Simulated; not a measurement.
# AgDy, r2SCAN: a self-consistent calculation at fixed positions

Program: an electronic-structure code (development build), plane waves with its own PAW datasets. The cell is a known structure type with other elements put in, at an estimated volume. It was generated, and needn't be a real material.

## Input

Lengths are in Å, energies in eV and positions fractional. Keys for the starting density, mixing and convergence are left out.

```yaml
crystal:
  lattice:
    - [3.614175, 0.0, 0.0]
    - [0.0, 3.614175, 0.0]
    - [0.0, 0.0, 3.657039]
  atoms:
    - { symbol: Ag, position: [0.0, 0.0, 0.0] }
    - { symbol: Dy, position: [0.5, 0.5, 0.5] }
kpoints:
  mp_grid: { grid: [5, 5, 5], shift: [0.0, 0.0, 0.5] }
magnetization:
  spin_polarized: false
scf:
  occupations: { method: cold, width: 0.1284 }
hamiltonian:
  pseudopotentials: { kind: paw }
  xc: r2scan
basis:
  ecutwfc: 500
```

## Result

- Free energy: -18217.9321 eV per cell, -9108.9661 eV per atom (its zero depends on the PAW datasets)
- Energy extrapolated to zero smearing: -18217.9114 eV per cell
- Valence electrons: 39
- k-points at the start of the run: 63 (the crystal's symmetry wasn't imposed)
- Spin: not polarised

Electrons near each atom are the smooth valence density's integral over a sphere (radii in Å: Ag 1.40, Dy 1.40). The spheres may overlap, only waves up to 11 Å⁻¹ are summed, and the values aren't ionic charges.

| Atom | Electrons |
|---|---|
| Ag 1 | 18.18 |
| Dy 2 | 17.79 |

Long-wave Fourier components of the smooth valence density, as its integral over the cell times exp(-iG·r), in electrons:

| h k l | d, Å | Re | Im |
|---|---|---|---|
| 0 0 1 | 3.657 | 0.10 | 0.00 |
| 0 1 0 | 3.614 | 0.08 | 0.00 |
| 1 0 0 | 3.614 | 0.08 | 0.00 |
| 0 1 1 | 2.571 | 22.3 | 0.00 |
| 0 1 -1 | 2.571 | 22.3 | 0.00 |
| 1 0 1 | 2.571 | 22.3 | 0.00 |
| 1 0 -1 | 2.571 | 22.3 | 0.00 |
| 1 1 0 | 2.556 | 22.2 | 0.00 |
| 1 -1 0 | 2.556 | 22.2 | 0.00 |
| 1 1 1 | 2.095 | -0.46 | 0.00 |
| 1 1 -1 | 2.095 | -0.46 | 0.00 |
| 1 -1 1 | 2.095 | -0.46 | 0.00 |
| 1 -1 -1 | 2.095 | -0.46 | 0.00 |
| 0 0 2 | 1.829 | 15.0 | 0.00 |

This state isn't known to be the ground state.
